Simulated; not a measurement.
# F6Cs2Ge, ωPBEh: a self-consistent calculation at fixed positions

Program: an electronic-structure code (development build), plane waves with its own PAW datasets. The cell is a crystal's, with a point defect. It was generated, and needn't be a real material.

## Input

Lengths are in Å, energies in eV and positions fractional. Keys for the starting density, mixing and convergence are left out.

```yaml
crystal:
  lattice:
    - [0.036679, 4.4487, 4.480771]
    - [4.505012, -0.005364, 4.522814]
    - [4.528926, 4.514657, -0.029278]
  atoms:
    - { symbol: F, position: [0.99568, 0.007947, 0.006174] }
    - { symbol: Cs, position: [0.238595, 0.253784, 0.25343] }
    - { symbol: Cs, position: [0.745951, 0.742062, 0.751684] }
    - { symbol: Ge, position: [0.807651, 0.195632, 0.20069] }
    - { symbol: F, position: [0.201699, 0.796187, 0.204262] }
    - { symbol: F, position: [0.186841, 0.81023, 0.809053] }
    - { symbol: F, position: [0.807343, 0.199624, 0.803177] }
    - { symbol: F, position: [0.196721, 0.190858, 0.797858] }
    - { symbol: F, position: [0.809196, 0.799077, 0.180197] }
kpoints:
  mp_grid: { grid: [2, 2, 2], shift: [0, 0, 0] }
magnetization:
  spin_polarized: false
scf:
  occupations: { method: fermi_dirac }
hamiltonian:
  pseudopotentials: { kind: paw }
  xc: wpbeh
basis:
  ecutwfc: 420
```

## Result

The hybrid ran on the mesh above. Its free energy and density were then corrected to a 4×4×4 mesh, by adding the change that a PBE run showed between the two meshes.

- Free energy: -20477.4167 eV per cell, -2275.2685 eV per atom (its zero depends on the PAW datasets)
- Valence electrons: 74
- k-points at the start of the run: 8
- Spin: not polarised

Electrons near each atom are the smooth valence density's integral over a sphere (radii in Å: F 0.96, Cs 1.40, Ge 1.40). The spheres may overlap, only waves up to 11 Å⁻¹ are summed, and the values aren't ionic charges.

| Atom | Electrons |
|---|---|
| F 1 | 6.76 |
| Cs 2 | 6.68 |
| Cs 3 | 6.68 |
| Ge 4 | 12.95 |
| F 5 | 6.64 |
| F 6 | 6.66 |
| F 7 | 6.64 |
| F 8 | 6.64 |
| F 9 | 6.62 |

Long-wave Fourier components of the smooth valence density, as its integral over the cell times exp(-iG·r), in electrons:

| h k l | d, Å | Re | Im |
|---|---|---|---|
| 0 0 1 | 5.242 | 20.9 | -4.89 |
| 0 1 0 | 5.205 | 20.5 | -4.83 |
| 1 1 1 | 5.197 | 20.6 | -5.07 |
| 1 0 0 | 5.140 | 22.0 | 4.67 |
| 1 1 0 | 4.516 | 16.2 | -1.22 |
| 0 1 1 | 4.498 | 7.50 | -1.82 |
| 1 0 1 | 4.484 | 15.7 | 0.32 |
| 0 1 -1 | 3.207 | 9.82 | 0.42 |
| 1 1 2 | 3.197 | 1.78 | 0.20 |
| 1 2 1 | 3.192 | 2.21 | -3.45 |
| 1 0 -1 | 3.182 | 3.04 | 3.62 |
| 2 1 1 | 3.157 | 9.65 | 0.01 |
| 1 -1 0 | 3.154 | 2.42 | 2.75 |
| 1 1 -1 | 2.734 | 3.64 | 4.41 |

This state isn't known to be the ground state.
